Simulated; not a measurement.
# Os2Se6Ge, r2SCAN: a self-consistent calculation at fixed positions

Program: an electronic-structure code (development build), plane waves with its own PAW datasets. The cell is disordered. It was generated, and needn't be a real material.

## Input

Lengths are in Å, energies in eV and positions fractional. Keys for the starting density, mixing and convergence are left out.

```yaml
crystal:
  lattice:
    - [6.467782, -0.088837, 1.391336]
    - [-0.137161, 5.740175, -1.294818]
    - [-0.648412, -0.622043, 4.443433]
  atoms:
    - { symbol: Os, position: [0.286668, 0.597987, 0.616318] }
    - { symbol: Os, position: [0.614279, 0.293839, 0.513155] }
    - { symbol: Se, position: [0.842931, 0.701606, 0.828113] }
    - { symbol: Se, position: [0.016282, 0.204771, 0.415338] }
    - { symbol: Se, position: [0.353781, 0.928334, 0.194389] }
    - { symbol: Se, position: [0.14663, 0.05704, 0.833093] }
    - { symbol: Se, position: [0.012532, 0.742273, 0.321299] }
    - { symbol: Se, position: [0.637233, 0.820145, 0.45922] }
    - { symbol: Ge, position: [0.841833, 0.325801, 0.003051] }
kpoints:
  mp_grid: { grid: [3, 3, 4], shift: [0.0, 0.0, 0.0] }
magnetization:
  spin_polarized: false
scf:
  occupations: { method: tetrahedron }
  lower_state_search: "off"
hamiltonian:
  pseudopotentials: { kind: paw }
  xc: r2scan
basis:
  ecutwfc: 500
```

## Result

- Free energy: -59955.4094 eV per cell, -6661.7122 eV per atom (its zero depends on the PAW datasets)
- Valence electrons: 142
- k-points at the start of the run: 19
- Spin: not polarised

Electrons near each atom are the smooth valence density's integral over a sphere (radii in Å: Os 1.40, Se 1.40, Ge 1.40). The spheres may overlap, only waves up to 11 Å⁻¹ are summed, and the values aren't ionic charges.

| Atom | Electrons |
|---|---|
| Os 1 | 14.58 |
| Os 2 | 14.61 |
| Se 3 | 15.26 |
| Se 4 | 15.27 |
| Se 5 | 15.18 |
| Se 6 | 15.27 |
| Se 7 | 15.41 |
| Se 8 | 15.13 |
| Ge 9 | 13.05 |

Long-wave Fourier components of the smooth valence density, as its integral over the cell times exp(-iG·r), in electrons:

| h k l | d, Å | Re | Im |
|---|---|---|---|
| 1 0 0 | 6.588 | 20.5 | 3.58 |
| 0 1 0 | 5.511 | 10.5 | 11.7 |
| 1 -1 0 | 4.364 | -4.79 | -10.5 |
| 0 0 1 | 4.249 | -21.5 | -2.30 |
| 0 1 -1 | 4.115 | 2.37 | 8.47 |
| 1 1 0 | 4.103 | 3.29 | -19.9 |
| 1 0 1 | 3.642 | 9.82 | 0.65 |
| 1 -1 1 | 3.637 | -5.40 | -0.59 |
| 1 0 -1 | 3.504 | 13.7 | -2.77 |
| 1 1 -1 | 3.360 | 0.52 | -21.7 |
| 2 0 0 | 3.294 | -1.48 | -1.01 |
| 0 1 1 | 2.917 | 6.03 | -14.6 |
| 2 -1 0 | 2.909 | 16.9 | -5.76 |
| 0 2 -1 | 2.789 | -1.98 | -6.82 |

This state isn't known to be the ground state.
